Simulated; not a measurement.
# TbRh, PBE: a self-consistent calculation at fixed positions

Program: an electronic-structure code (development build), plane waves with its own PAW datasets. The cell is a known structure type with other elements put in, at an estimated volume. It was generated, and needn't be a real material.

## Input

Lengths are in Å, energies in eV and positions fractional. Keys for the starting density, mixing and convergence are left out.

```yaml
crystal:
  lattice:
    - [3.453317, 0.0, 0.0]
    - [0.0, 3.453317, 0.0]
    - [0.0, 0.0, 3.453317]
  atoms:
    - { symbol: Tb, position: [0.0, 0.0, 0.0] }
    - { symbol: Rh, position: [0.5, 0.5, 0.5] }
kpoints:
  mp_grid: { grid: [5, 5, 5], shift: [0.5, 0.5, 0.5] }
magnetization:
  spin_polarized: false
scf:
  occupations: { method: gaussian, width: 0.0367 }
  lower_state_search: "off"
hamiltonian:
  pseudopotentials: { kind: paw }
  xc: pbe
basis:
  ecutwfc: 420
```

## Result

- Free energy: -16342.4045 eV per cell, -8171.2022 eV per atom (its zero depends on the PAW datasets)
- Energy extrapolated to zero smearing: -16342.3890 eV per cell
- Valence electrons: 36
- k-points at the start of the run: 10
- Spin: not polarised

Electrons near each atom are the smooth valence density's integral over a sphere (radii in Å: Tb 1.40, Rh 1.40). The spheres may overlap, only waves up to 11 Å⁻¹ are summed, and the values aren't ionic charges.

| Atom | Electrons |
|---|---|
| Tb 1 | 16.99 |
| Rh 2 | 16.16 |

Long-wave Fourier components of the smooth valence density, as its integral over the cell times exp(-iG·r), in electrons:

| h k l | d, Å | Re | Im |
|---|---|---|---|
| 0 0 1 | 3.453 | 0.91 | 0.00 |
| 0 1 0 | 3.453 | 0.91 | 0.00 |
| 1 0 0 | 3.453 | 0.91 | 0.00 |
| 0 1 1 | 2.442 | 18.4 | 0.00 |
| 0 1 -1 | 2.442 | 18.4 | 0.00 |
| 1 0 1 | 2.442 | 18.4 | 0.00 |
| 1 0 -1 | 2.442 | 18.4 | 0.00 |
| 1 1 0 | 2.442 | 18.4 | 0.00 |
| 1 -1 0 | 2.442 | 18.4 | 0.00 |
| 1 1 1 | 1.994 | 1.09 | 0.00 |
| 1 1 -1 | 1.994 | 1.09 | 0.00 |
| 1 -1 1 | 1.994 | 1.09 | 0.00 |
| 1 -1 -1 | 1.994 | 1.09 | 0.00 |
| 0 0 2 | 1.727 | 11.3 | 0.00 |

A later search on this cell and these settings reached a state 13 meV per atom lower, so the state above isn't the ground state.
